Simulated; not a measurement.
# Ta4CoGe2S7, a composed functional: a self-consistent calculation at fixed positions

Program: an electronic-structure code (development build), plane waves with its own PAW datasets. The cell is a known structure type with other elements put in, at an estimated volume. It was generated, and needn't be a real material.

## Input

Lengths are in Å, energies in eV and positions fractional. Keys for the starting density, mixing and convergence are left out.

```yaml
crystal:
  lattice:
    - [0.0, 5.495321, 0.0]
    - [6.034697, -2.74766, 0.0]
    - [1.29215, 0.0, -8.47592]
  atoms:
    - { symbol: Ta, position: [0.84813, 0.28606, 0.06588] }
    - { symbol: Ta, position: [0.56207, 0.71394, 0.93412] }
    - { symbol: Ta, position: [0.42234, 0.42308, 0.35857] }
    - { symbol: Ta, position: [0.99926, 0.57692, 0.64143] }
    - { symbol: Co, position: [0.7206, 0.0, 0.5] }
    - { symbol: Ge, position: [0.15463, 0.85406, 0.21791] }
    - { symbol: Ge, position: [0.30057, 0.14594, 0.78209] }
    - { symbol: S, position: [0.9762, 0.0, 0.0] }
    - { symbol: S, position: [0.52938, 0.13796, 0.2833] }
    - { symbol: S, position: [0.39142, 0.86204, 0.7167] }
    - { symbol: S, position: [0.23755, 0.5685, 0.148] }
    - { symbol: S, position: [0.66905, 0.4315, 0.852] }
    - { symbol: S, position: [0.82562, 0.71484, 0.4197] }
    - { symbol: S, position: [0.11078, 0.28516, 0.5803] }
kpoints:
  mp_grid: { grid: [4, 3, 2], shift: [0.0, 0.0, 0.0] }
magnetization:
  spin_polarized: false
scf:
  occupations: { method: fermi_dirac }
  lower_state_search: "off"
hamiltonian:
  pseudopotentials: { kind: paw }
  xc: { exchange: { slater: 0.8, rpbe: 0.2 }, correlation: pbe }
basis:
  ecutwfc: 420
```

## Result

- Free energy: -58173.8517 eV per cell, -4155.2751 eV per atom (its zero depends on the PAW datasets)
- Energy extrapolated to zero smearing: -58173.6433 eV per cell
- Valence electrons: 139
- k-points at the start of the run: 14
- Spin: not polarised

Electrons near each atom are the smooth valence density's integral over a sphere (radii in Å: Ta 1.40, Co 1.39, Ge 1.40, S 1.32). The spheres may overlap, only waves up to 11 Å⁻¹ are summed, and the values aren't ionic charges.

| Atom | Electrons |
|---|---|
| Ta 1 | 11.36 |
| Ta 2 | 11.35 |
| Ta 3 | 11.38 |
| Ta 4 | 11.37 |
| Co 5 | 16.47 |
| Ge 6 | 13.19 |
| Ge 7 | 13.19 |
| S 8 | 5.53 |
| S 9 | 5.60 |
| S 10 | 5.60 |
| S 11 | 5.74 |
| S 12 | 5.74 |
| S 13 | 5.58 |
| S 14 | 5.58 |

Long-wave Fourier components of the smooth valence density, as its integral over the cell times exp(-iG·r), in electrons:

| h k l | d, Å | Re | Im |
|---|---|---|---|
| 0 0 1 | 8.476 | -4.14 | 0.00 |
| 0 1 0 | 5.966 | 7.16 | 0.00 |
| 0 1 1 | 5.266 | -1.03 | 0.00 |
| 1 -1 0 | 4.991 | -1.87 | 0.23 |
| 1 0 0 | 4.991 | -1.87 | 0.23 |
| 0 1 -1 | 4.565 | -9.55 | 0.00 |
| 1 0 1 | 4.425 | -0.40 | -8.22 |
| 1 -1 -1 | 4.425 | -0.40 | -8.22 |
| 0 0 2 | 4.238 | 0.89 | 0.00 |
| 1 0 -1 | 4.187 | 0.04 | -3.62 |
| 1 -1 1 | 4.187 | 0.03 | -3.62 |
| 0 1 2 | 3.731 | 4.33 | 0.00 |
| 1 0 2 | 3.336 | -0.62 | 10.7 |
| 1 -1 -2 | 3.336 | -0.62 | 10.7 |

This state isn't known to be the ground state.
